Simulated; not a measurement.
# Ba3Zn2Sb4, r2SCAN: a self-consistent calculation at fixed positions

Program: an electronic-structure code (development build), plane waves with its own PAW datasets. The cell is a known structure type with other elements put in, at an estimated volume, with no exact symmetry. It was generated, and needn't be a real material.

## Input

Lengths are in Å, energies in eV and positions fractional. Keys for the starting density, mixing and convergence are left out.

```yaml
crystal:
  lattice:
    - [-0.00389758, 4.67488949, 0.00811137]
    - [8.82304598, -2.3447746, -0.00873979]
    - [2.96576606, -0.01444457, -6.91519688]
  atoms:
    - { symbol: Ba, position: [0.107243, 0.270732, 0.427683] }
    - { symbol: Ba, position: [0.847559, 0.708521, 0.589927] }
    - { symbol: Ba, position: [0.008353, 0.011974, 0.997947] }
    - { symbol: Zn, position: [0.340865, 0.654674, 0.982629] }
    - { symbol: Zn, position: [0.667665, 0.342278, 0.014274] }
    - { symbol: Sb, position: [0.169577, 0.394994, 0.850639] }
    - { symbol: Sb, position: [0.773804, 0.577616, 0.153993] }
    - { symbol: Sb, position: [0.497957, 0.981959, 0.694091] }
    - { symbol: Sb, position: [0.530515, 0.026988, 0.308843] }
kpoints:
  mp_grid: { grid: [4, 3, 3], shift: [0.5, 0.0, 0.0] }
magnetization:
  spin_polarized: false
scf:
  occupations: { method: fermi_dirac }
  lower_state_search: "off"
hamiltonian:
  pseudopotentials: { kind: paw }
  xc: r2scan
basis:
  ecutwfc: 500
```

## Result

- Free energy: -50548.7924 eV per cell, -5616.5325 eV per atom (its zero depends on the PAW datasets)
- Energy extrapolated to zero smearing: -50548.7765 eV per cell
- Valence electrons: 114
- k-points at the start of the run: 18
- Spin: not polarised

Electrons near each atom are the smooth valence density's integral over a sphere (radii in Å: Ba 1.40, Zn 1.40, Sb 1.40). The spheres may overlap, only waves up to 11 Å⁻¹ are summed, and the values aren't ionic charges.

| Atom | Electrons |
|---|---|
| Ba 1 | 7.39 |
| Ba 2 | 7.35 |
| Ba 3 | 7.43 |
| Zn 4 | 11.24 |
| Zn 5 | 11.34 |
| Sb 6 | 13.33 |
| Sb 7 | 13.30 |
| Sb 8 | 13.26 |
| Sb 9 | 13.26 |

Long-wave Fourier components of the smooth valence density, as its integral over the cell times exp(-iG·r), in electrons:

| h k l | d, Å | Re | Im |
|---|---|---|---|
| 0 1 0 | 8.105 | -3.24 | -3.74 |
| 0 0 1 | 6.914 | 22.3 | 0.92 |
| 0 1 1 | 6.733 | -25.1 | -0.38 |
| 1 -1 0 | 4.492 | -13.3 | 2.95 |
| 1 0 0 | 4.492 | -12.1 | 4.47 |
| 0 1 -1 | 4.462 | -22.7 | -1.65 |
| 0 2 1 | 4.318 | -14.2 | -1.05 |
| 0 2 0 | 4.053 | 18.2 | -1.83 |
| 1 -1 -1 | 3.977 | 18.4 | 0.81 |
| 1 0 1 | 3.963 | 17.5 | 1.56 |
| 0 1 2 | 3.760 | 1.23 | 0.63 |
| 1 0 -1 | 3.596 | -15.3 | -3.09 |
| 1 -1 1 | 3.587 | -12.7 | -1.13 |
| 1 -2 -1 | 3.545 | 17.8 | -0.94 |

This state isn't known to be the ground state.
